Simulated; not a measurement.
# ErC2O2, r2SCAN: a self-consistent calculation at fixed positions

Program: an electronic-structure code (development build), plane waves with its own PAW datasets. The system is an isolated atom, molecule or cluster in a periodic box.

## Input

Lengths are in Å, energies in eV and positions fractional. Keys for the starting density, mixing and convergence are left out.

```yaml
crystal:
  lattice:
    - [15.810271, 0.0, 0.0]
    - [0.0, 15.810271, 0.0]
    - [0.0, 0.0, 15.810271]
  atoms:
    - { symbol: Er, position: [0.5, 0.5, 0.5] }
    - { symbol: C, position: [0.5, 0.5, 0.659932059] }
    - { symbol: O, position: [0.5, 0.5, 0.732669585] }
    - { symbol: C, position: [0.5, 0.5, 0.340067941] }
    - { symbol: O, position: [0.5, 0.5, 0.267330415] }
kpoints:
  mp_grid: { grid: [1, 1, 1], shift: [0.0, 0.0, 0.0] }
magnetization:
  spin_polarized: false
scf:
  occupations: { method: gaussian, width: 0.0471 }
hamiltonian:
  pseudopotentials: { kind: paw }
  xc: r2scan
basis:
  ecutwfc: 500
```

## Result

- Free energy: -13730.7662 eV per cell, -2746.1532 eV per atom (its zero depends on the PAW datasets)
- Energy extrapolated to zero smearing: -13730.7253 eV per cell
- Valence electrons: 42
- k-points at the start of the run: 1 (the crystal's symmetry wasn't imposed)
- Spin: not polarised

Electrons near each atom are the smooth valence density's integral over a sphere (radii in Å: Er 1.40, C 1.06, O 0.95). The spheres may overlap, only waves up to 11 Å⁻¹ are summed, and the values aren't ionic charges.

| Atom | Electrons |
|---|---|
| Er 1 | 19.97 |
| C 2 | 4.74 |
| O 3 | 5.98 |
| C 4 | 4.74 |
| O 5 | 5.98 |

Long-wave Fourier components of the smooth valence density, as its integral over the cell times exp(-iG·r), in electrons:

| h k l | d, Å | Re | Im |
|---|---|---|---|
| 0 0 1 | 15.810 | -26.9 | 0.00 |
| 0 1 0 | 15.810 | -41.2 | 0.00 |
| 1 0 0 | 15.810 | -41.2 | 0.00 |
| 0 1 1 | 11.180 | 26.3 | 0.00 |
| 0 1 -1 | 11.180 | 26.4 | 0.00 |
| 1 0 1 | 11.180 | 26.4 | 0.00 |
| 1 0 -1 | 11.180 | 26.3 | 0.00 |
| 1 1 0 | 11.180 | 40.4 | 0.00 |
| 1 -1 0 | 11.180 | 40.4 | 0.00 |
| 1 1 1 | 9.128 | -25.8 | 0.00 |
| 1 1 -1 | 9.128 | -25.8 | 0.00 |
| 1 -1 1 | 9.128 | -25.9 | 0.00 |
| 1 -1 -1 | 9.128 | -25.7 | 0.00 |
| 0 0 2 | 7.905 | 5.90 | 0.00 |

This state isn't known to be the ground state.
